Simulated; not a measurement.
# I6Cs2Pt, PBE: a self-consistent calculation at fixed positions

Program: an electronic-structure code (development build), plane waves with its own PAW datasets. The cell is strained, with displaced atoms. It was generated, and needn't be a real material.

## Input

Lengths are in Å, energies in eV and positions fractional. Keys for the starting density, mixing and convergence are left out.

```yaml
crystal:
  lattice:
    - [0.0361, 5.823741, 5.723135]
    - [5.880047, -0.034381, 5.793616]
    - [5.829401, 5.843577, 0.016265]
  atoms:
    - { symbol: I, position: [0.753893, 0.265875, 0.20767] }
    - { symbol: I, position: [0.257644, 0.758542, 0.208435] }
    - { symbol: I, position: [0.260348, 0.766954, 0.731098] }
    - { symbol: I, position: [0.740722, 0.2155, 0.803191] }
    - { symbol: I, position: [0.195761, 0.28241, 0.736623] }
    - { symbol: I, position: [0.811423, 0.819481, 0.183367] }
    - { symbol: Cs, position: [0.253365, 0.242553, 0.222877] }
    - { symbol: Cs, position: [0.755862, 0.766641, 0.770309] }
    - { symbol: Pt, position: [0.017115, 0.00027, 0.963561] }
kpoints:
  mp_grid: { grid: [3, 3, 3], shift: [0.0, 0.0, 0.0] }
magnetization:
  spin_polarized: false
scf:
  occupations: { method: methfessel_paxton, width: 0.0189 }
  lower_state_search: "off"
hamiltonian:
  pseudopotentials: { kind: paw }
  xc: pbe
basis:
  ecutwfc: 420
```

## Result

- Free energy: -68947.1612 eV per cell, -7660.7957 eV per atom (its zero depends on the PAW datasets)
- Energy extrapolated to zero smearing: -68947.1612 eV per cell
- Valence electrons: 138
- k-points at the start of the run: 14
- Spin: not polarised

Electrons near each atom are the smooth valence density's integral over a sphere (radii in Å: I 1.40, Cs 1.40, Pt 1.40). The spheres may overlap, only waves up to 11 Å⁻¹ are summed, and the values aren't ionic charges.

| Atom | Electrons |
|---|---|
| I 1 | 15.03 |
| I 2 | 15.07 |
| I 3 | 15.06 |
| I 4 | 15.13 |
| I 5 | 15.12 |
| I 6 | 15.46 |
| Cs 7 | 6.68 |
| Cs 8 | 6.68 |
| Pt 9 | 17.24 |

Long-wave Fourier components of the smooth valence density, as the integral over the cell of the density times exp(-iG·r), in electrons:

| h k l | d, Å | Re | Im |
|---|---|---|---|
| 0 1 0 | 6.771 | 24.6 | -0.87 |
| 1 1 1 | 6.718 | 28.2 | 1.36 |
| 0 0 1 | 6.693 | 33.6 | 5.01 |
| 1 0 0 | 6.662 | 24.6 | -1.98 |
| 1 0 1 | 5.851 | 30.9 | 13.6 |
| 0 1 1 | 5.836 | 31.3 | 0.33 |
| 1 1 0 | 5.750 | 35.3 | 5.91 |
| 1 -1 0 | 4.137 | -4.02 | 6.16 |
| 1 1 2 | 4.127 | -1.22 | 2.30 |
| 1 2 1 | 4.127 | 1.21 | 15.0 |
| 0 1 -1 | 4.120 | 3.42 | -0.37 |
| 2 1 1 | 4.082 | 2.84 | 0.38 |
| 1 0 -1 | 4.066 | 0.18 | 7.81 |
| 1 -1 1 | 3.538 | 0.83 | 1.09 |

This state isn't known to be the ground state.
